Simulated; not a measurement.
# Y3Ga3Sn3, PBE: a self-consistent calculation at fixed positions

Program: an electronic-structure code (development build), plane waves with its own PAW datasets. The cell is a known structure type with other elements put in, at an estimated volume. It was generated, and needn't be a real material.

## Input

Lengths are in Å, energies in eV and positions fractional. Keys for the starting density, mixing and convergence are left out.

```yaml
crystal:
  lattice:
    - [3.818845, 6.614432, 0.0]
    - [-3.818845, 6.614432, 0.0]
    - [0.0, 0.0, 4.644776]
  atoms:
    - { symbol: "Y", position: [0.57308, 0.42692, 0.5] }
    - { symbol: "Y", position: [0.42692, 0.0, 0.5] }
    - { symbol: "Y", position: [0.0, 0.57308, 0.5] }
    - { symbol: Ga, position: [0.3333, 0.3334, 0.0] }
    - { symbol: Ga, position: [0.6667, 0.6666, 0.0] }
    - { symbol: Ga, position: [0.0, 0.0, 0.5] }
    - { symbol: Sn, position: [0.2443, 0.7557, 0.0] }
    - { symbol: Sn, position: [0.7557, 0.0, 0.0] }
    - { symbol: Sn, position: [0.0, 0.2443, 0.0] }
kpoints:
  mp_grid: { grid: [3, 3, 4], shift: [0.0, 0.0, 0.5] }
magnetization:
  spin_polarized: false
scf:
  occupations: { method: fermi_dirac, width: 0.0198 }
  lower_state_search: "off"
hamiltonian:
  pseudopotentials: { kind: paw }
  xc: pbe
basis:
  ecutwfc: 420
```

## Result

- Free energy: -40971.2962 eV per cell, -4552.3662 eV per atom (its zero depends on the PAW datasets)
- Energy extrapolated to zero smearing: -40971.2873 eV per cell
- Valence electrons: 114
- k-points at the start of the run: 8
- Spin: not polarised

Electrons near each atom are the smooth valence density's integral over a sphere (radii in Å: Y 1.40, Ga 1.40, Sn 1.40). The spheres may overlap, only waves up to 11 Å⁻¹ are summed, and the values aren't ionic charges.

| Atom | Electrons |
|---|---|
| Y 1 | 8.76 |
| Y 2 | 8.76 |
| Y 3 | 8.76 |
| Ga 4 | 11.95 |
| Ga 5 | 11.95 |
| Ga 6 | 11.94 |
| Sn 7 | 12.23 |
| Sn 8 | 12.23 |
| Sn 9 | 12.23 |

Long-wave Fourier components of the smooth valence density, as its integral over the cell times exp(-iG·r), in electrons:

| h k l | d, Å | Re | Im |
|---|---|---|---|
| 0 1 0 | 6.614 | 5.88 | 0.00 |
| 1 0 0 | 6.614 | 5.90 | 0.00 |
| 1 1 0 | 6.614 | 5.90 | 0.00 |
| 0 0 1 | 4.645 | 20.6 | 0.00 |
| 1 2 0 | 3.819 | 13.9 | 7.78 |
| 1 -1 0 | 3.819 | 13.9 | 7.78 |
| 2 1 0 | 3.819 | 13.9 | -7.78 |
| 0 1 1 | 3.801 | -4.76 | 0.00 |
| 0 1 -1 | 3.801 | -4.76 | 0.00 |
| 1 0 1 | 3.801 | -4.75 | 0.00 |
| 1 0 -1 | 3.801 | -4.75 | 0.00 |
| 1 1 1 | 3.801 | -4.75 | 0.00 |
| 1 1 -1 | 3.801 | -4.75 | 0.00 |
| 0 2 0 | 3.307 | 3.91 | 0.00 |

This state isn't known to be the ground state.
